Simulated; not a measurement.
# Os2P4, r2SCAN: a self-consistent calculation at fixed positions

Program: an electronic-structure code (development build), plane waves with its own PAW datasets. The cell matches entry 9009916 of the Crystallography Open Database, at 0.990 times its volume per atom.

## Input

Lengths are in Å, energies in eV and positions fractional. Keys for the starting density, mixing and convergence are left out.

```yaml
crystal:
  lattice:
    - [5.08358821, 0.0, 0.0]
    - [0.0, 5.88182277, 0.0]
    - [0.0, 0.0, 2.90822463]
  atoms:
    - { symbol: Os, position: [0.0, 0.0, 0.0] }
    - { symbol: Os, position: [0.5, 0.5, 0.5] }
    - { symbol: P, position: [0.1634, 0.3723, 0.0] }
    - { symbol: P, position: [0.8366, 0.6277, 0.0] }
    - { symbol: P, position: [0.6634, 0.1277, 0.5] }
    - { symbol: P, position: [0.3366, 0.8723, 0.5] }
kpoints:
  mp_grid: { grid: [4, 3, 6], shift: [0.0, 0.0, 0.0] }
magnetization:
  spin_polarized: false
scf:
  occupations: { method: fermi_dirac, width: 0.0913 }
  lower_state_search: "off"
hamiltonian:
  pseudopotentials: { kind: paw }
  xc: r2scan
basis:
  ecutwfc: 500
```

## Result

- Free energy: -25835.5289 eV per cell, -4305.9215 eV per atom (its zero depends on the PAW datasets)
- Energy extrapolated to zero smearing: -25835.5285 eV per cell
- Valence electrons: 52
- k-points at the start of the run: 24
- Spin: not polarised

Electrons near each atom are the smooth valence density's integral over a sphere (radii in Å: Os 1.40, P 1.39). The spheres may overlap, only waves up to 11 Å⁻¹ are summed, and the values aren't ionic charges.

| Atom | Electrons |
|---|---|
| Os 1 | 15.43 |
| Os 2 | 15.43 |
| P 3 | 5.10 |
| P 4 | 5.10 |
| P 5 | 5.10 |
| P 6 | 5.10 |

Long-wave Fourier components of the smooth valence density, as its integral over the cell times exp(-iG·r), in electrons:

| h k l | d, Å | Re | Im |
|---|---|---|---|
| 1 1 0 | 3.846 | 18.6 | 0.00 |
| 1 -1 0 | 3.846 | 18.6 | 0.00 |
| 0 2 0 | 2.941 | 17.5 | 0.00 |
| 0 1 1 | 2.607 | 12.2 | 0.00 |
| 0 1 -1 | 2.607 | 12.2 | 0.00 |
| 1 2 0 | 2.546 | 3.67 | 0.00 |
| 1 -2 0 | 2.546 | -3.67 | 0.00 |
| 2 0 0 | 2.542 | 12.8 | 0.00 |
| 1 0 1 | 2.524 | 17.4 | 0.00 |
| 1 0 -1 | 2.524 | 17.4 | 0.00 |
| 2 1 0 | 2.333 | -2.11 | 0.00 |
| 2 -1 0 | 2.333 | 2.11 | 0.00 |
| 1 1 1 | 2.320 | -1.96 | 0.00 |
| 1 1 -1 | 2.320 | -1.96 | 0.00 |

This state isn't known to be the ground state.
